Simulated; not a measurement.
# Tb2O4, LDA +U: a self-consistent calculation at fixed positions

Program: an electronic-structure code (development build), plane waves with its own PAW datasets. The cell is a known structure type with other elements put in, at an estimated volume. It was generated, and needn't be a real material.

## Input

Lengths are in Å, energies in eV and positions fractional. Keys for the starting density, mixing and convergence are left out.

```yaml
crystal:
  lattice:
    - [2.59627019, 2.59627019, 0.0]
    - [-2.59627019, 2.59627019, 0.0]
    - [0.0, 0.0, 5.19254038]
  atoms:
    - { symbol: Tb, position: [0.0, 0.0, 0.0], spin: 7.0 }
    - { symbol: Tb, position: [0.5, 0.5, 0.5], spin: -7.0 }
    - { symbol: O, position: [0.5, 0.0, 0.25] }
    - { symbol: O, position: [0.0, 0.5, 0.75] }
    - { symbol: O, position: [0.5, 0.0, 0.75] }
    - { symbol: O, position: [0.0, 0.5, 0.25] }
kpoints:
  mp_grid: { grid: [5, 5, 4], shift: [0.5, 0.5, 0.5] }
magnetization:
  spin_polarized: true
scf:
  occupations: { method: gaussian, width: 0.0562 }
hamiltonian:
  pseudopotentials: { kind: paw }
  xc: lda
  hubbard:
    projectors: all-electron-ortho-atomic
    sites: [{ species: Tb, l: f, u_eff: 5.29 }]
basis:
  ecutwfc: 420
```

## Result

- Free energy: -21694.5239 eV per cell, -3615.7540 eV per atom (its zero depends on the PAW datasets)
- Energy extrapolated to zero smearing: -21694.5228 eV per cell
- Valence electrons: 62
- k-points at the start of the run: 12
- Spin: collinear
- Total spin moment of the cell: about 0.0 μB

Electrons near each atom are the smooth valence density's integral over a sphere (radii in Å: Tb 1.40, O 0.95). The spheres may overlap, only waves up to 11 Å⁻¹ are summed, and the values aren't ionic charges. The spin moments are the program's own, from other spheres that don't overlap.

| Atom | Electrons | Spin moment, μB |
|---|---|---|
| Tb 1 | 16.96 | 6.40 |
| Tb 2 | 16.96 | -6.40 |
| O 3 | 5.72 | 0.00 |
| O 4 | 5.72 | 0.00 |
| O 5 | 5.72 | 0.00 |
| O 6 | 5.72 | 0.00 |

Long-wave Fourier components of the smooth valence density, as its integral over the cell times exp(-iG·r), in electrons:

| h k l | d, Å | Re | Im |
|---|---|---|---|
| 0 1 1 | 2.998 | 22.8 | 0.00 |
| 0 1 -1 | 2.998 | 22.8 | 0.00 |
| 1 0 1 | 2.998 | 22.8 | 0.00 |
| 1 0 -1 | 2.998 | 22.8 | 0.00 |
| 0 0 2 | 2.596 | 3.78 | 0.00 |
| 1 1 0 | 2.596 | 3.79 | 0.00 |
| 1 -1 0 | 2.596 | 3.79 | 0.00 |
| 0 2 0 | 1.836 | 23.7 | 0.00 |
| 1 1 2 | 1.836 | 23.7 | 0.00 |
| 1 1 -2 | 1.836 | 23.7 | 0.00 |
| 1 -1 2 | 1.836 | 23.7 | 0.00 |
| 1 -1 -2 | 1.836 | 23.7 | 0.00 |
| 2 0 0 | 1.836 | 23.7 | 0.00 |
| 0 1 3 | 1.566 | 9.77 | 0.00 |

This state isn't known to be the ground state. An open f shell has many self-consistent states, and a run often ends in a higher one.
